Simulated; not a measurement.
# Tl3Lu, a composed functional: a self-consistent calculation at fixed positions

Program: an electronic-structure code (development build), plane waves with its own PAW datasets. The cell matches entry 1522815 of the Crystallography Open Database, at 0.982 times its volume per atom.

## Input

Lengths are in Å, energies in eV and positions fractional. Keys for the starting density, mixing and convergence are left out.

```yaml
crystal:
  lattice:
    - [4.610634, 0.0, 0.0]
    - [0.0, 4.610634, 0.0]
    - [0.0, 0.0, 4.610634]
  atoms:
    - { symbol: Tl, position: [0.0, 0.5, 0.5] }
    - { symbol: Tl, position: [0.5, 0.0, 0.5] }
    - { symbol: Tl, position: [0.5, 0.5, 0.0] }
    - { symbol: Lu, position: [0.0, 0.0, 0.0] }
kpoints:
  mp_grid: { grid: [4, 4, 4], shift: [0.5, 0.5, 0.5] }
magnetization:
  spin_polarized: false
scf:
  occupations: { method: fermi_dirac }
  lower_state_search: "off"
hamiltonian:
  pseudopotentials: { kind: paw }
  xc: { exchange: b88, correlation: lyp }
basis:
  ecutwfc: 420
```

## Result

- Free energy: -49171.4717 eV per cell, -12292.8679 eV per atom (its zero depends on the PAW datasets)
- Energy extrapolated to zero smearing: -49171.4204 eV per cell
- Valence electrons: 64
- k-points at the start of the run: 4
- Spin: not polarised

Electrons near each atom are the smooth valence density's integral over a sphere (radii in Å: Tl 1.40, Lu 1.40). The spheres may overlap, only waves up to 11 Å⁻¹ are summed, and the values aren't ionic charges.

| Atom | Electrons |
|---|---|
| Tl 1 | 11.42 |
| Tl 2 | 11.42 |
| Tl 3 | 11.42 |
| Lu 4 | 22.85 |

Long-wave Fourier components of the smooth valence density, as its integral over the cell times exp(-iG·r), in electrons:

| h k l | d, Å | Re | Im |
|---|---|---|---|
| 0 0 1 | 4.611 | 11.1 | 0.00 |
| 0 1 0 | 4.611 | 11.1 | 0.00 |
| 1 0 0 | 4.611 | 11.1 | 0.00 |
| 0 1 1 | 3.260 | 10.3 | 0.00 |
| 0 1 -1 | 3.260 | 10.3 | 0.00 |
| 1 0 1 | 3.260 | 10.3 | 0.00 |
| 1 0 -1 | 3.260 | 10.3 | 0.00 |
| 1 1 0 | 3.260 | 10.3 | 0.00 |
| 1 -1 0 | 3.260 | 10.3 | 0.00 |
| 1 1 1 | 2.662 | 33.8 | 0.00 |
| 1 1 -1 | 2.662 | 33.8 | 0.00 |
| 1 -1 1 | 2.662 | 33.8 | 0.00 |
| 1 -1 -1 | 2.662 | 33.8 | 0.00 |
| 0 0 2 | 2.305 | 28.8 | 0.00 |

This state isn't known to be the ground state.
